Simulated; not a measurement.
# Rh4Si4Nb4, r2SCAN +U: a self-consistent calculation at fixed positions

Program: an electronic-structure code (development build), plane waves with its own PAW datasets. The cell matches entry 1522283 of the Crystallography Open Database, at 1.014 times its volume per atom.

## Input

Lengths are in Å, energies in eV and positions fractional. Keys for the starting density, mixing and convergence are left out.

```yaml
crystal:
  lattice:
    - [6.406411, 0.0, 0.0]
    - [0.0, 3.760853, 0.0]
    - [0.0, 0.0, 7.317737]
  atoms:
    - { symbol: Rh, position: [0.1456, 0.25, 0.5617] }
    - { symbol: Rh, position: [0.3544, 0.75, 0.0617] }
    - { symbol: Rh, position: [0.6456, 0.25, 0.9383] }
    - { symbol: Rh, position: [0.8544, 0.75, 0.4383] }
    - { symbol: Si, position: [0.7693, 0.25, 0.6284] }
    - { symbol: Si, position: [0.7307, 0.75, 0.1284] }
    - { symbol: Si, position: [0.2693, 0.25, 0.8716] }
    - { symbol: Si, position: [0.2307, 0.75, 0.3716] }
    - { symbol: Nb, position: [0.0257, 0.25, 0.1735] }
    - { symbol: Nb, position: [0.4743, 0.75, 0.6735] }
    - { symbol: Nb, position: [0.5257, 0.25, 0.3265] }
    - { symbol: Nb, position: [0.9743, 0.75, 0.8265] }
kpoints:
  mp_grid: { grid: [3, 5, 3], shift: [0.0, 0.5, 0.0] }
magnetization:
  spin_polarized: false
scf:
  occupations: { method: methfessel_paxton, width: 0.046 }
  lower_state_search: "off"
hamiltonian:
  pseudopotentials: { kind: paw }
  xc: r2scan
  hubbard:
    projectors: all-electron-ortho-atomic
    sites: [{ species: Rh, l: d, u_eff: 3.98 }]
basis:
  ecutwfc: 500
```

## Result

- Free energy: -46472.3703 eV per cell, -3872.6975 eV per atom (its zero depends on the PAW datasets)
- Energy extrapolated to zero smearing: -46472.3705 eV per cell
- Valence electrons: 136
- k-points at the start of the run: 12
- Spin: not polarised

Electrons near each atom are the smooth valence density's integral over a sphere (radii in Å: Rh 1.40, Si 1.40, Nb 1.40). The spheres may overlap, only waves up to 11 Å⁻¹ are summed, and the values aren't ionic charges.

| Atom | Electrons |
|---|---|
| Rh 1 | 16.80 |
| Rh 2 | 16.80 |
| Rh 3 | 16.80 |
| Rh 4 | 16.80 |
| Si 5 | 4.03 |
| Si 6 | 4.03 |
| Si 7 | 4.03 |
| Si 8 | 4.03 |
| Nb 9 | 11.26 |
| Nb 10 | 11.26 |
| Nb 11 | 11.26 |
| Nb 12 | 11.26 |

Eigenvalues of the Hubbard occupation matrices (for one spin):

- Rh 1 4d: 0.81 0.83 0.85 0.85 0.90
- Rh 2 4d: 0.81 0.83 0.85 0.85 0.90
- Rh 3 4d: 0.81 0.83 0.85 0.85 0.90
- Rh 4 4d: 0.81 0.83 0.85 0.85 0.90

Long-wave Fourier components of the smooth valence density, as its integral over the cell times exp(-iG·r), in electrons:

| h k l | d, Å | Re | Im |
|---|---|---|---|
| 1 0 1 | 4.820 | -14.7 | 0.00 |
| 1 0 -1 | 4.820 | -14.7 | 0.00 |
| 0 0 2 | 3.659 | 16.7 | 0.00 |
| 0 1 1 | 3.345 | -4.81 | 0.00 |
| 0 1 -1 | 3.345 | 4.81 | 0.00 |
| 2 0 0 | 3.203 | 10.7 | 0.00 |
| 1 0 2 | 3.177 | -23.9 | 0.00 |
| 1 0 -2 | 3.177 | 23.9 | 0.00 |
| 1 1 1 | 2.965 | 26.6 | 0.00 |
| 1 1 -1 | 2.965 | 26.6 | 0.00 |
| 1 -1 1 | 2.965 | -26.6 | 0.00 |
| 1 -1 -1 | 2.965 | -26.6 | 0.00 |
| 2 0 1 | 2.934 | 7.42 | 0.00 |
| 2 0 -1 | 2.934 | -7.42 | 0.00 |

This state isn't known to be the ground state.
